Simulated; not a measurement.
# Te2Dy6Fe, a composed functional: a self-consistent calculation at fixed positions

Program: an electronic-structure code (development build), plane waves with its own PAW datasets. The cell is strained, with displaced atoms. It was generated, and needn't be a real material.

## Input

Lengths are in Å, energies in eV and positions fractional. Keys for the starting density, mixing and convergence are left out.

```yaml
crystal:
  lattice:
    - [8.268149, -0.005934, 0.025179]
    - [-4.139213, 7.180501, 0.006059]
    - [0.012261, 0.010486, 4.04875]
  atoms:
    - { symbol: Te, position: [0.285998, 0.64568, 0.02322] }
    - { symbol: Te, position: [0.677936, 0.329339, 0.01644] }
    - { symbol: Dy, position: [0.607721, 0.99625, 0.558388] }
    - { symbol: Dy, position: [0.379715, 0.375487, 0.542765] }
    - { symbol: Dy, position: [0.00289, 0.58498, 0.44471] }
    - { symbol: Fe, position: [0.0263, 0.998822, 0.53048] }
    - { symbol: Dy, position: [0.239947, 0.982511, 0.027049] }
    - { symbol: Dy, position: [0.767572, 0.762131, 0.023541] }
    - { symbol: Dy, position: [0.993282, 0.252118, 0.009804] }
kpoints:
  mp_grid: { grid: [3, 3, 5], shift: [0.5, 0.0, 0.0] }
magnetization:
  spin_polarized: false
scf:
  occupations: { method: fermi_dirac }
  lower_state_search: "off"
hamiltonian:
  pseudopotentials: { kind: paw }
  xc: { exchange: pbe, correlation: pbe }
basis:
  ecutwfc: 420
```

## Result

- Free energy: -82056.2551 eV per cell, -9117.3617 eV per atom (its zero depends on the PAW datasets)
- Energy extrapolated to zero smearing: -82054.0496 eV per cell
- Valence electrons: 168
- k-points at the start of the run: 23
- Spin: not polarised

Electrons near each atom are the smooth valence density's integral over a sphere (radii in Å: Te 1.40, Dy 1.40, Fe 1.40). The spheres may overlap, only waves up to 11 Å⁻¹ are summed, and the values aren't ionic charges.

| Atom | Electrons |
|---|---|
| Te 1 | 14.33 |
| Te 2 | 14.27 |
| Dy 3 | 17.90 |
| Dy 4 | 17.90 |
| Dy 5 | 18.06 |
| Fe 6 | 15.56 |
| Dy 7 | 18.04 |
| Dy 8 | 17.94 |
| Dy 9 | 18.03 |

Long-wave Fourier components of the smooth valence density, as the integral over the cell of the density times exp(-iG·r), in electrons:

| h k l | d, Å | Re | Im |
|---|---|---|---|
| 0 1 0 | 7.178 | 8.32 | -2.32 |
| 1 -1 0 | 7.169 | 2.14 | -1.58 |
| 1 0 0 | 7.160 | 17.6 | -4.31 |
| 1 -2 0 | 4.144 | 5.35 | -0.42 |
| 1 1 0 | 4.139 | -0.83 | 7.39 |
| 2 -1 0 | 4.134 | -1.65 | -3.47 |
| 0 0 1 | 4.049 | 12.2 | -1.82 |
| 0 2 0 | 3.589 | 10.7 | 6.88 |
| 2 -2 0 | 3.585 | 16.0 | -8.47 |
| 2 0 0 | 3.580 | -0.28 | -5.62 |
| 1 0 1 | 3.536 | 3.07 | -6.38 |
| 0 1 1 | 3.534 | 5.38 | 10.7 |
| 1 -1 1 | 3.529 | -11.0 | 5.92 |
| 1 -1 -1 | 3.521 | 1.79 | -6.40 |

This state isn't known to be the ground state. Spin polarisation was switched off, and a magnetic state may lie much lower.
